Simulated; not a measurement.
# ClPd, PBE: a self-consistent calculation at fixed positions

Program: an electronic-structure code (development build), plane waves with its own PAW datasets. The cell is a known structure type with other elements put in, at an estimated volume. It was generated, and needn't be a real material.

## Input

Lengths are in Å, energies in eV and positions fractional. Keys for the starting density, mixing and convergence are left out.

```yaml
crystal:
  lattice:
    - [3.05168, 0.0, 0.0]
    - [0.0, 3.05168, 0.0]
    - [0.0, 0.0, 3.65988]
  atoms:
    - { symbol: Cl, position: [0.0, 0.0, 0.0] }
    - { symbol: Pd, position: [0.5, 0.5, 0.5] }
kpoints:
  mp_grid: { grid: [6, 6, 5], shift: [0.5, 0.5, 0.5] }
magnetization:
  spin_polarized: false
scf:
  occupations: { method: fermi_dirac, width: 0.0179 }
  lower_state_search: "off"
hamiltonian:
  pseudopotentials: { kind: paw }
  xc: pbe
basis:
  ecutwfc: 420
```

## Result

- Free energy: -8051.7646 eV per cell, -4025.8823 eV per atom (its zero depends on the PAW datasets)
- Energy extrapolated to zero smearing: -8051.7623 eV per cell
- Valence electrons: 25
- k-points at the start of the run: 18
- Spin: not polarised

Electrons near each atom are the smooth valence density's integral over a sphere (radii in Å: Cl 1.28, Pd 1.40). The spheres may overlap, only waves up to 11 Å⁻¹ are summed, and the values aren't ionic charges.

| Atom | Electrons |
|---|---|
| Cl 1 | 6.16 |
| Pd 2 | 16.97 |

Long-wave Fourier components of the smooth valence density, as its integral over the cell times exp(-iG·r), in electrons:

| h k l | d, Å | Re | Im |
|---|---|---|---|
| 0 0 1 | 3.660 | -8.93 | 0.00 |
| 0 1 0 | 3.052 | -8.26 | 0.00 |
| 1 0 0 | 3.052 | -8.26 | 0.00 |
| 0 1 1 | 2.344 | 11.4 | 0.00 |
| 0 1 -1 | 2.344 | 11.4 | 0.00 |
| 1 0 1 | 2.344 | 11.4 | 0.00 |
| 1 0 -1 | 2.344 | 11.4 | 0.00 |
| 1 1 0 | 2.158 | 10.1 | 0.00 |
| 1 -1 0 | 2.158 | 10.1 | 0.00 |
| 1 1 1 | 1.859 | -5.61 | 0.00 |
| 1 1 -1 | 1.859 | -5.61 | 0.00 |
| 1 -1 1 | 1.859 | -5.61 | 0.00 |
| 1 -1 -1 | 1.859 | -5.61 | 0.00 |
| 0 0 2 | 1.830 | 7.50 | 0.00 |

This state isn't known to be the ground state.
